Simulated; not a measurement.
# Dy2Rh2, a composed functional: a self-consistent calculation at fixed positions

Program: an electronic-structure code (development build), plane waves with its own PAW datasets. The cell is strained, with displaced atoms. It was generated, and needn't be a real material.

## Input

Lengths are in Å, energies in eV and positions fractional. Keys for the starting density, mixing and convergence are left out.

```yaml
crystal:
  lattice:
    - [6.969333, -0.111606, 0.030581]
    - [-0.055803, 3.369805, 0.005853]
    - [0.015291, 0.005853, 3.528716]
  atoms:
    - { symbol: Dy, position: [0.987093, 0.098763, 0.900689] }
    - { symbol: Dy, position: [0.566706, 0.966225, 0.004018] }
    - { symbol: Rh, position: [0.277345, 0.540754, 0.512812] }
    - { symbol: Rh, position: [0.76186, 0.512886, 0.503083] }
kpoints:
  mp_grid: { grid: [3, 5, 5], shift: [0.5, 0.0, 0.0] }
magnetization:
  spin_polarized: false
scf:
  occupations: { method: gaussian, width: 0.2909 }
  lower_state_search: "off"
hamiltonian:
  pseudopotentials: { kind: paw }
  xc: { exchange: { b88: 0.26, rpw86: 0.74 }, correlation: vwn5 }
basis:
  ecutwfc: 420
```

## Result

- Free energy: -34454.5804 eV per cell, -8613.6451 eV per atom (its zero depends on the PAW datasets)
- Energy extrapolated to zero smearing: -34454.0496 eV per cell
- Valence electrons: 74
- k-points at the start of the run: 38
- Spin: not polarised

Electrons near each atom are the smooth valence density's integral over a sphere (radii in Å: Dy 1.40, Rh 1.40). The spheres may overlap, only waves up to 11 Å⁻¹ are summed, and the values aren't ionic charges.

| Atom | Electrons |
|---|---|
| Dy 1 | 18.13 |
| Dy 2 | 18.13 |
| Rh 3 | 16.11 |
| Rh 4 | 16.52 |

Long-wave Fourier components of the smooth valence density, as its integral over the cell times exp(-iG·r), in electrons:

| h k l | d, Å | Re | Im |
|---|---|---|---|
| 1 0 0 | 6.966 | 0.00 | 8.96 |
| 0 0 1 | 3.529 | 1.18 | 9.13 |
| 2 0 0 | 3.483 | -0.23 | -2.27 |
| 0 1 0 | 3.369 | 1.34 | -1.14 |
| 1 0 1 | 3.159 | -0.13 | 13.9 |
| 1 0 -1 | 3.137 | -0.47 | -1.78 |
| 1 -1 0 | 3.072 | -1.43 | 15.9 |
| 1 1 0 | 2.995 | 1.28 | -4.74 |
| 2 0 1 | 2.490 | 31.8 | -5.79 |
| 2 0 -1 | 2.468 | 34.5 | -16.1 |
| 2 -1 0 | 2.462 | 30.7 | -3.14 |
| 0 1 1 | 2.441 | 38.3 | -1.77 |
| 0 1 -1 | 2.432 | 31.2 | -9.66 |
| 2 1 0 | 2.383 | 33.3 | -17.5 |

This state isn't known to be the ground state.
